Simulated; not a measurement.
# ScAu, PBE: a self-consistent calculation at fixed positions

Program: an electronic-structure code (development build), plane waves with its own PAW datasets. The cell is a known structure type with other elements put in, then strained and with its atoms displaced. It was generated, and needn't be a real material.

## Input

Lengths are in Å, energies in eV and positions fractional. Keys for the starting density, mixing and convergence are left out.

```yaml
crystal:
  lattice:
    - [-0.002895, 2.471223, 2.461895]
    - [2.460962, -0.001221, 2.46022]
    - [2.460479, 2.469066, -0.000738]
  atoms:
    - { symbol: Sc, position: [0.502335, 0.471479, 0.513604] }
    - { symbol: Au, position: [0.989001, 0.977444, 0.013376] }
kpoints:
  mp_grid: { grid: [6, 6, 6], shift: [0.0, 0.5, 0.0] }
magnetization:
  spin_polarized: false
scf:
  occupations: { method: fermi_dirac }
  lower_state_search: "off"
hamiltonian:
  pseudopotentials: { kind: paw }
  xc: pbe
basis:
  ecutwfc: 420
```

## Result

- Free energy: -15283.9224 eV per cell, -7641.9612 eV per atom (its zero depends on the PAW datasets)
- Energy extrapolated to zero smearing: -15283.8990 eV per cell
- Valence electrons: 30
- k-points at the start of the run: 108
- Spin: not polarised

Electrons near each atom are the smooth valence density's integral over a sphere (radii in Å: Sc 1.40, Au 1.40). The spheres may overlap, only waves up to 11 Å⁻¹ are summed, and the values aren't ionic charges.

| Atom | Electrons |
|---|---|
| Sc 1 | 10.53 |
| Au 2 | 18.45 |

Long-wave Fourier components of the smooth valence density, as the integral over the cell of the density times exp(-iG·r), in electrons:

| h k l | d, Å | Re | Im |
|---|---|---|---|
| 1 0 0 | 2.849 | 5.00 | 0.87 |
| 0 1 0 | 2.846 | 5.02 | 0.48 |
| 0 0 1 | 2.845 | 5.00 | -0.41 |
| 1 1 1 | 2.844 | 4.95 | 0.93 |
| 1 0 1 | 2.471 | 14.8 | -0.67 |
| 0 1 1 | 2.462 | 14.7 | 1.04 |
| 1 1 0 | 2.461 | 14.4 | 2.85 |
| 1 -1 0 | 1.745 | 8.63 | -1.03 |
| 2 1 1 | 1.744 | 8.58 | 1.27 |
| 0 1 -1 | 1.743 | 8.44 | 2.07 |
| 1 1 2 | 1.743 | 8.68 | 0.21 |
| 1 0 -1 | 1.742 | 8.60 | 1.06 |
| 1 2 1 | 1.740 | 8.35 | 2.26 |
| 2 0 1 | 1.490 | 1.29 | 0.47 |

This state isn't known to be the ground state.
